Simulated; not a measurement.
# NFCa3, a composed functional: a self-consistent calculation at fixed positions

Program: an electronic-structure code (development build), plane waves with its own PAW datasets. The cell is a known structure type with other elements put in, at an estimated volume. It was generated, and needn't be a real material.

## Input

Lengths are in Å, energies in eV and positions fractional. Keys for the starting density, mixing and convergence are left out.

```yaml
crystal:
  lattice:
    - [4.736633, 0.0, 0.0]
    - [0.0, 4.736633, 0.0]
    - [0.0, 0.0, 4.736633]
  atoms:
    - { symbol: "N", position: [0.5, 0.5, 0.5] }
    - { symbol: F, position: [0.0, 0.0, 0.0] }
    - { symbol: Ca, position: [0.0, 0.5, 0.5] }
    - { symbol: Ca, position: [0.5, 0.0, 0.5] }
    - { symbol: Ca, position: [0.5, 0.5, 0.0] }
kpoints:
  mp_grid: { grid: [2, 2, 2], shift: [0, 0, 0] }
magnetization:
  spin_polarized: false
scf:
  occupations: { method: fermi_dirac }
hamiltonian:
  pseudopotentials: { kind: paw }
  xc:
    exchange: pbe
    correlation: pbe
    exx: { coeff: 0.412, omega: 0.269 }
basis:
  ecutwfc: 420
```

## Result

The hybrid ran on the mesh above. Its free energy and density were then corrected to a 4×4×4 mesh, by adding the change that a PBE run showed between the two meshes.

- Free energy: -6647.7242 eV per cell, -1329.5448 eV per atom (its zero depends on the PAW datasets)
- Valence electrons: 42
- k-points at the start of the run: 4
- Spin: not polarised

Electrons near each atom are the smooth valence density's integral over a sphere (radii in Å: N 1.02, F 0.96, Ca 1.40). The spheres may overlap, only waves up to 11 Å⁻¹ are summed, and the values aren't ionic charges.

| Atom | Electrons |
|---|---|
| N 1 | 4.88 |
| F 2 | 6.65 |
| Ca 3 | 8.53 |
| Ca 4 | 8.53 |
| Ca 5 | 8.53 |

Long-wave Fourier components of the smooth valence density, as its integral over the cell times exp(-iG·r), in electrons:

| h k l | d, Å | Re | Im |
|---|---|---|---|
| 0 0 1 | 4.737 | -5.58 | 0.00 |
| 0 1 0 | 4.737 | -5.58 | 0.00 |
| 1 0 0 | 4.737 | -5.58 | 0.00 |
| 0 1 1 | 3.349 | 3.84 | 0.00 |
| 0 1 -1 | 3.349 | 3.84 | 0.00 |
| 1 0 1 | 3.349 | 3.84 | 0.00 |
| 1 0 -1 | 3.349 | 3.84 | 0.00 |
| 1 1 0 | 3.349 | 3.84 | 0.00 |
| 1 -1 0 | 3.349 | 3.84 | 0.00 |
| 1 1 1 | 2.735 | 17.5 | 0.00 |
| 1 1 -1 | 2.735 | 17.5 | 0.00 |
| 1 -1 1 | 2.735 | 17.5 | 0.00 |
| 1 -1 -1 | 2.735 | 17.5 | 0.00 |
| 0 0 2 | 2.368 | 20.9 | 0.00 |

This state isn't known to be the ground state.
